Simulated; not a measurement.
# Ca2B4Rh4, PBE: a self-consistent calculation at fixed positions

Program: an electronic-structure code (development build), plane waves with its own PAW datasets. The cell is strained, with displaced atoms. It was generated, and needn't be a real material.

## Input

Lengths are in Å, energies in eV and positions fractional. Keys for the starting density, mixing and convergence are left out.

```yaml
crystal:
  lattice:
    - [0.016319, 4.723188, 2.863943]
    - [-0.039061, -4.768658, 2.935984]
    - [5.238206, 0.054518, -2.920642]
  atoms:
    - { symbol: Ca, position: [0.980312, 0.971496, 0.985588] }
    - { symbol: Ca, position: [0.742664, 0.248166, 0.490624] }
    - { symbol: B, position: [0.329308, 0.684133, 0.011217] }
    - { symbol: B, position: [0.67441, 0.34159, 0.010673] }
    - { symbol: B, position: [0.428249, 0.550959, 0.503044] }
    - { symbol: B, position: [0.072883, 0.917751, 0.501859] }
    - { symbol: Rh, position: [0.370775, 0.367463, 0.754162] }
    - { symbol: Rh, position: [0.630408, 0.590511, 0.252443] }
    - { symbol: Rh, position: [0.337853, 0.860704, 0.734656] }
    - { symbol: Rh, position: [0.121085, 0.620002, 0.275215] }
kpoints:
  mp_grid: { grid: [4, 4, 4], shift: [0.5, 0.0, 0.5] }
magnetization:
  spin_polarized: false
scf:
  occupations: { method: gaussian, width: 0.2134 }
  lower_state_search: "off"
hamiltonian:
  pseudopotentials: { kind: paw }
  xc: pbe
basis:
  ecutwfc: 420
```

## Result

- Free energy: -29873.3226 eV per cell, -2987.3323 eV per atom (its zero depends on the PAW datasets)
- Energy extrapolated to zero smearing: -29873.2975 eV per cell
- Valence electrons: 100
- k-points at the start of the run: 32
- Spin: not polarised

Electrons near each atom are the smooth valence density's integral over a sphere (radii in Å: Ca 1.40, B 1.15, Rh 1.40). The spheres may overlap, only waves up to 11 Å⁻¹ are summed, and the values aren't ionic charges.

| Atom | Electrons |
|---|---|
| Ca 1 | 8.46 |
| Ca 2 | 8.49 |
| B 3 | 2.79 |
| B 4 | 3.30 |
| B 5 | 2.98 |
| B 6 | 3.32 |
| Rh 7 | 16.80 |
| Rh 8 | 16.93 |
| Rh 9 | 16.80 |
| Rh 10 | 16.88 |

Long-wave Fourier components of the smooth valence density, as its integral over the cell times exp(-iG·r), in electrons:

| h k l | d, Å | Re | Im |
|---|---|---|---|
| 0 0 1 | 5.226 | -3.56 | 0.12 |
| 1 -1 0 | 4.745 | 0.04 | -6.88 |
| 0 1 -1 | 4.521 | -9.76 | -17.5 |
| 0 1 0 | 4.476 | -16.8 | 12.9 |
| 1 0 -1 | 4.449 | -17.8 | 13.8 |
| 1 0 0 | 4.447 | -11.0 | -14.5 |
| 1 -1 1 | 3.534 | 10.7 | 1.69 |
| 1 -1 -1 | 3.493 | 12.6 | -1.36 |
| 1 1 -1 | 2.900 | 0.12 | -0.69 |
| 0 1 -2 | 2.873 | 20.2 | -12.7 |
| 1 0 -2 | 2.843 | 16.1 | 16.2 |
| 1 0 1 | 2.842 | 20.5 | -14.0 |
| 0 1 1 | 2.838 | 16.3 | 19.4 |
| 1 -2 1 | 2.710 | -3.40 | -6.22 |

This state isn't known to be the ground state.
